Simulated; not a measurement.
# O8Ca2Ge2Li4, LDA: a self-consistent calculation at fixed positions

Program: an electronic-structure code (development build), plane waves with its own PAW datasets. The cell is a slab in vacuum. It was generated, and needn't be a real material.

## Input

Lengths are in Å, energies in eV and positions fractional. Keys for the starting density, mixing and convergence are left out.

```yaml
crystal:
  lattice:
    - [4.913446, 0.0, 0.0]
    - [-0.450488, 4.895794, 0.0]
    - [0.0, 0.0, 22.86631502]
  atoms:
    - { symbol: O, position: [0.045652, 0.257007, 0.37172583] }
    - { symbol: O, position: [0.538273, 0.741322, 0.53382041] }
    - { symbol: O, position: [0.045543, 0.651608, 0.46794557] }
    - { symbol: O, position: [0.540487, 0.152336, 0.62827417] }
    - { symbol: O, position: [0.551918, 0.74941, 0.40103217] }
    - { symbol: O, position: [0.051177, 0.249105, 0.56165812] }
    - { symbol: O, position: [0.450793, 0.252907, 0.46580898] }
    - { symbol: O, position: [0.960861, 0.76258, 0.62591263] }
    - { symbol: Ca, position: [0.874106, 0.116063, 0.46567195] }
    - { symbol: Ca, position: [0.400145, 0.583856, 0.62405529] }
    - { symbol: Ge, position: [0.397261, 0.590984, 0.47083889] }
    - { symbol: Ge, position: [0.914429, 0.107683, 0.62040439] }
    - { symbol: Li, position: [0.401708, 0.096394, 0.39033372] }
    - { symbol: Li, position: [0.907543, 0.598704, 0.55213957] }
    - { symbol: Li, position: [0.896516, 0.608191, 0.38975885] }
    - { symbol: Li, position: [0.40938, 0.093162, 0.54588235] }
kpoints:
  mp_grid: { grid: [4, 4, 1], shift: [0.0, 0.0, 0.0] }
magnetization:
  spin_polarized: false
scf:
  occupations: { method: fermi_dirac }
  lower_state_search: "off"
hamiltonian:
  pseudopotentials: { kind: paw }
  xc: lda
efield:
  axis: 3
  dipole_correction: true
basis:
  ecutwfc: 420
```

## Result

- Free energy: -17235.0114 eV per cell, -1077.1882 eV per atom (its zero depends on the PAW datasets)
- Energy extrapolated to zero smearing: -17234.8797 eV per cell
- Valence electrons: 108
- k-points at the start of the run: 10
- Spin: not polarised

Electrons near each atom are the smooth valence density's integral over a sphere (radii in Å: O 0.95, Ca 1.40, Ge 1.40, Li 1.40). The spheres may overlap, only waves up to 11 Å⁻¹ are summed, and the values aren't ionic charges.

| Atom | Electrons |
|---|---|
| O 1 | 5.40 |
| O 2 | 5.76 |
| O 3 | 5.69 |
| O 4 | 5.60 |
| O 5 | 5.59 |
| O 6 | 5.83 |
| O 7 | 5.78 |
| O 8 | 5.70 |
| Ca 9 | 8.57 |
| Ca 10 | 8.51 |
| Ge 11 | 14.92 |
| Ge 12 | 14.67 |
| Li 13 | 3.41 |
| Li 14 | 3.78 |
| Li 15 | 3.46 |
| Li 16 | 3.68 |

Long-wave Fourier components of the smooth valence density, as its integral over the cell times exp(-iG·r), in electrons:

| h k l | d, Å | Re | Im |
|---|---|---|---|
| 0 0 1 | 22.866 | -91.0 | 11.6 |
| 0 0 2 | 11.433 | 49.5 | -13.9 |
| 0 0 3 | 7.622 | -6.02 | 4.21 |
| 0 0 4 | 5.717 | -18.9 | 12.0 |
| 0 1 0 | 4.896 | -1.60 | -2.14 |
| 1 0 0 | 4.893 | -0.05 | -0.68 |
| 0 1 1 | 4.787 | 4.82 | 6.04 |
| 0 1 -1 | 4.787 | 1.45 | -5.10 |
| 1 0 1 | 4.785 | -1.59 | 4.93 |
| 1 0 -1 | 4.785 | 5.40 | -1.74 |
| 0 0 5 | 4.573 | 18.1 | -25.4 |
| 0 1 2 | 4.500 | -10.2 | -5.15 |
| 0 1 -2 | 4.500 | -3.33 | 11.8 |
| 1 0 2 | 4.498 | -1.20 | -10.1 |

This state isn't known to be the ground state.
